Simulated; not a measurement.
# SnO2, a composed functional: a self-consistent calculation at fixed positions

Program: an electronic-structure code (development build), plane waves with its own PAW datasets. The system is an isolated atom, molecule or cluster in a periodic box.

## Input

Lengths are in Å, energies in eV and positions fractional. Keys for the starting density, mixing and convergence are left out.

```yaml
crystal:
  lattice:
    - [10.224874, 0.0, 0.0]
    - [0.0, 10.224874, 0.0]
    - [0.0, 0.0, 10.224874]
  atoms:
    - { symbol: Sn, position: [0.5, 0.5, 0.5] }
    - { symbol: O, position: [0.642819349, 0.5, 0.599078141] }
    - { symbol: O, position: [0.357180651, 0.5, 0.599078141] }
kpoints:
  mp_grid: { grid: [1, 1, 1], shift: [0, 0, 0] }
magnetization:
  spin_polarized: false
scf:
  occupations: { method: gaussian, width: 0.067 }
hamiltonian:
  pseudopotentials: { kind: paw }
  xc:
    exchange: hjs_pbesol
    correlation: pbesol
    exx: { coeff: 0.306, omega: 0.299 }
basis:
  ecutwfc: 420
```

## Result

- Free energy: -7097.5524 eV per cell, -2365.8508 eV per atom (its zero depends on the PAW datasets)
- Valence electrons: 26
- k-points at the start of the run: 1
- Spin: not polarised

Electrons near each atom are the smooth valence density's integral over a sphere (radii in Å: Sn 1.40, O 0.95). The spheres may overlap, only waves up to 11 Å⁻¹ are summed, and the values aren't ionic charges.

| Atom | Electrons |
|---|---|
| Sn 1 | 13.05 |
| O 2 | 5.59 |
| O 3 | 5.59 |

Long-wave Fourier components of the smooth valence density, as its integral over the cell times exp(-iG·r), in electrons:

| h k l | d, Å | Re | Im |
|---|---|---|---|
| 0 0 1 | 10.225 | -22.6 | 7.32 |
| 0 1 0 | 10.225 | -25.0 | 0.00 |
| 1 0 0 | 10.225 | -20.1 | 0.00 |
| 0 1 1 | 7.230 | 21.8 | -7.06 |
| 0 1 -1 | 7.230 | 21.8 | 7.06 |
| 1 0 1 | 7.230 | 17.9 | -4.43 |
| 1 0 -1 | 7.230 | 17.9 | 4.43 |
| 1 1 0 | 7.230 | 19.3 | 0.00 |
| 1 -1 0 | 7.230 | 19.3 | 0.00 |
| 1 1 1 | 5.903 | -17.2 | 4.27 |
| 1 1 -1 | 5.903 | -17.2 | -4.27 |
| 1 -1 1 | 5.903 | -17.2 | 4.27 |
| 1 -1 -1 | 5.903 | -17.2 | -4.27 |
| 0 0 2 | 5.112 | 14.6 | -10.8 |

This state isn't known to be the ground state.
